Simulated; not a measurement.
# Pd2Si2La, r2SCAN: a self-consistent calculation at fixed positions

Program: an electronic-structure code (development build), plane waves with its own PAW datasets. The cell matches entry 1539730 of the Crystallography Open Database, at 1.018 times its volume per atom.

## Input

Lengths are in Å, energies in eV and positions fractional. Keys for the starting density, mixing and convergence are left out.

```yaml
crystal:
  lattice:
    - [-2.15252059, 2.15252059, 4.98012476]
    - [2.15252059, -2.15252059, 4.98012476]
    - [2.15252059, 2.15252059, -4.98012476]
  atoms:
    - { symbol: Pd, position: [0.75, 0.25, 0.5] }
    - { symbol: Pd, position: [0.25, 0.75, 0.5] }
    - { symbol: Si, position: [0.375, 0.375, 0.0] }
    - { symbol: Si, position: [0.625, 0.625, 0.0] }
    - { symbol: La, position: [0.0, 0.0, 0.0] }
kpoints:
  mp_grid: { grid: [5, 5, 6], shift: [0.0, 0.0, 0.0] }
magnetization:
  spin_polarized: false
scf:
  occupations: { method: tetrahedron }
  lower_state_search: "off"
hamiltonian:
  pseudopotentials: { kind: paw }
  xc: r2scan
basis:
  ecutwfc: 500
```

## Result

- Free energy: -21519.1088 eV per cell, -4303.8218 eV per atom (its zero depends on the PAW datasets)
- Valence electrons: 55
- k-points at the start of the run: 48
- Spin: not polarised

Electrons near each atom are the smooth valence density's integral over a sphere (radii in Å: Pd 1.40, Si 1.40, La 1.40). The spheres may overlap, only waves up to 11 Å⁻¹ are summed, and the values aren't ionic charges.

| Atom | Electrons |
|---|---|
| Pd 1 | 17.52 |
| Pd 2 | 17.52 |
| Si 3 | 3.55 |
| Si 4 | 3.55 |
| La 5 | 8.17 |

Long-wave Fourier components of the smooth valence density, as its integral over the cell times exp(-iG·r), in electrons:

| h k l | d, Å | Re | Im |
|---|---|---|---|
| 1 1 -1 | 4.980 | -23.2 | 0.00 |
| 0 1 0 | 3.952 | 3.09 | 0.00 |
| 0 1 -1 | 3.952 | 3.09 | 0.00 |
| 1 0 0 | 3.952 | 3.09 | 0.00 |
| 1 0 -1 | 3.952 | 3.09 | 0.00 |
| 0 0 1 | 3.044 | -17.4 | 0.00 |
| 1 -1 0 | 3.044 | -17.4 | 0.00 |
| 1 2 -2 | 2.629 | 3.97 | 0.00 |
| 1 2 -1 | 2.629 | 3.97 | 0.00 |
| 2 1 -2 | 2.629 | 3.97 | 0.00 |
| 2 1 -1 | 2.629 | 3.97 | 0.00 |
| 0 2 -1 | 2.597 | 23.5 | 0.00 |
| 1 1 0 | 2.597 | 23.5 | 0.00 |
| 1 1 -2 | 2.597 | 23.5 | 0.00 |

This state isn't known to be the ground state.
